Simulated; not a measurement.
# C8Sc6Rh2, PBE: a self-consistent calculation at fixed positions

Program: an electronic-structure code (development build), plane waves with its own PAW datasets. The cell is a known structure type with other elements put in, then strained and with its atoms displaced. It was generated, and needn't be a real material.

## Input

Lengths are in Å, energies in eV and positions fractional. Keys for the starting density, mixing and convergence are left out.

```yaml
crystal:
  lattice:
    - [5.687864, 0.010596, 0.055378]
    - [2.83235, -6.188707, 0.009117]
    - [1.452203, -0.01358, -5.438944]
  atoms:
    - { symbol: C, position: [0.298264, 0.252969, 0.927628] }
    - { symbol: C, position: [0.452855, 0.260535, 0.079945] }
    - { symbol: C, position: [0.713499, 0.74471, 0.079544] }
    - { symbol: C, position: [0.535921, 0.743708, 0.918976] }
    - { symbol: C, position: [0.040918, 0.748721, 0.415217] }
    - { symbol: C, position: [0.202036, 0.749675, 0.579299] }
    - { symbol: C, position: [0.96889, 0.248995, 0.572963] }
    - { symbol: C, position: [0.793422, 0.264119, 0.422376] }
    - { symbol: Sc, position: [0.187915, 0.624201, 0.998132] }
    - { symbol: Sc, position: [0.811153, 0.375257, 0.006092] }
    - { symbol: Sc, position: [0.314317, 0.38232, 0.497342] }
    - { symbol: Sc, position: [0.690112, 0.611801, 0.502574] }
    - { symbol: Sc, position: [0.755992, 0.002059, 0.760665] }
    - { symbol: Sc, position: [0.235539, 0.003707, 0.239725] }
    - { symbol: Rh, position: [0.260269, 0.007721, 0.730497] }
    - { symbol: Rh, position: [0.734879, 0.001654, 0.269436] }
kpoints:
  mp_grid: { grid: [4, 3, 4], shift: [0.5, 0.0, 0.0] }
magnetization:
  spin_polarized: false
scf:
  occupations: { method: fermi_dirac }
  lower_state_search: "off"
hamiltonian:
  pseudopotentials: { kind: paw }
  xc: pbe
basis:
  ecutwfc: 420
```

## Result

- Free energy: -27635.9521 eV per cell, -1727.2470 eV per atom (its zero depends on the PAW datasets)
- Energy extrapolated to zero smearing: -27635.8773 eV per cell
- Valence electrons: 132
- k-points at the start of the run: 24
- Spin: not polarised

Electrons near each atom are the smooth valence density's integral over a sphere (radii in Å: C 1.06, Sc 1.40, Rh 1.40). The spheres may overlap, only waves up to 11 Å⁻¹ are summed, and the values aren't ionic charges.

| Atom | Electrons |
|---|---|
| C 1 | 4.17 |
| C 2 | 4.17 |
| C 3 | 3.96 |
| C 4 | 3.96 |
| C 5 | 4.07 |
| C 6 | 4.05 |
| C 7 | 4.15 |
| C 8 | 4.13 |
| Sc 9 | 9.78 |
| Sc 10 | 9.74 |
| Sc 11 | 9.77 |
| Sc 12 | 9.78 |
| Sc 13 | 9.83 |
| Sc 14 | 9.86 |
| Rh 15 | 16.60 |
| Rh 16 | 16.56 |

Long-wave Fourier components of the smooth valence density, as its integral over the cell times exp(-iG·r), in electrons:

| h k l | d, Å | Re | Im |
|---|---|---|---|
| 0 1 0 | 6.194 | 20.7 | -1.47 |
| 0 0 1 | 5.453 | -2.35 | -0.57 |
| 1 0 0 | 5.044 | -0.99 | -0.24 |
| 1 1 0 | 5.025 | -0.70 | 0.00 |
| 1 1 1 | 4.206 | 13.5 | 0.07 |
| 1 0 1 | 4.204 | 13.8 | -0.48 |
| 0 1 1 | 4.105 | -1.85 | 0.69 |
| 0 1 -1 | 4.081 | -1.49 | 0.01 |
| 1 0 -1 | 3.346 | -13.4 | 0.15 |
| 1 1 -1 | 3.334 | -13.0 | 0.89 |
| 1 -1 0 | 3.312 | -0.35 | -0.83 |
| 1 2 0 | 3.296 | -2.95 | 0.56 |
| 0 2 0 | 3.097 | 17.4 | -1.34 |
| 1 2 1 | 3.034 | -6.38 | -0.77 |

This state isn't known to be the ground state.
